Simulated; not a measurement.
# RhO, PBE: a self-consistent calculation at fixed positions

Program: an electronic-structure code (development build), plane waves with its own PAW datasets. The cell is a known structure type with other elements put in, then strained and with its atoms displaced. It was generated, and needn't be a real material.

## Input

Lengths are in Å, energies in eV and positions fractional. Keys for the starting density, mixing and convergence are left out.

```yaml
crystal:
  lattice:
    - [0.05297, 2.180301, 2.252774]
    - [2.304904, 0.031718, 2.274027]
    - [2.314015, 2.210665, 0.022606]
  atoms:
    - { symbol: Rh, position: [0.48472, 0.504079, 0.487893] }
    - { symbol: O, position: [0.987188, 0.985126, 0.014728] }
kpoints:
  mp_grid: { grid: [7, 7, 7], shift: [0.5, 0.0, 0.0] }
magnetization:
  spin_polarized: false
scf:
  occupations: { method: fermi_dirac }
  lower_state_search: "off"
hamiltonian:
  pseudopotentials: { kind: paw }
  xc: pbe
basis:
  ecutwfc: 420
```

## Result

- Free energy: -6967.4916 eV per cell, -3483.7458 eV per atom (its zero depends on the PAW datasets)
- Energy extrapolated to zero smearing: -6967.4483 eV per cell
- Valence electrons: 23
- k-points at the start of the run: 172
- Spin: not polarised

Electrons near each atom are the smooth valence density's integral over a sphere (radii in Å: Rh 1.40, O 0.95). The spheres may overlap, only waves up to 11 Å⁻¹ are summed, and the values aren't ionic charges.

| Atom | Electrons |
|---|---|
| Rh 1 | 16.11 |
| O 2 | 5.58 |

Long-wave Fourier components of the smooth valence density, as its integral over the cell times exp(-iG·r), in electrons:

| h k l | d, Å | Re | Im |
|---|---|---|---|
| 1 1 1 | 2.624 | -5.43 | -1.07 |
| 0 0 1 | 2.590 | -5.42 | -1.09 |
| 0 1 0 | 2.574 | -5.40 | 0.61 |
| 1 0 0 | 2.543 | -5.28 | -0.57 |
| 0 1 1 | 2.282 | 11.5 | 0.41 |
| 1 1 0 | 2.252 | 11.3 | 1.14 |
| 1 0 1 | 2.179 | 10.8 | 1.27 |
| 1 2 1 | 1.619 | 6.60 | 0.92 |
| 1 1 2 | 1.598 | 6.41 | 0.97 |
| 1 0 -1 | 1.588 | 6.35 | 0.43 |
| 2 1 1 | 1.566 | 6.08 | 1.35 |
| 0 1 -1 | 1.566 | 6.18 | -0.08 |
| 1 -1 0 | 1.554 | 6.08 | 0.49 |
| 1 2 2 | 1.387 | -1.53 | -0.47 |

This state isn't known to be the ground state.
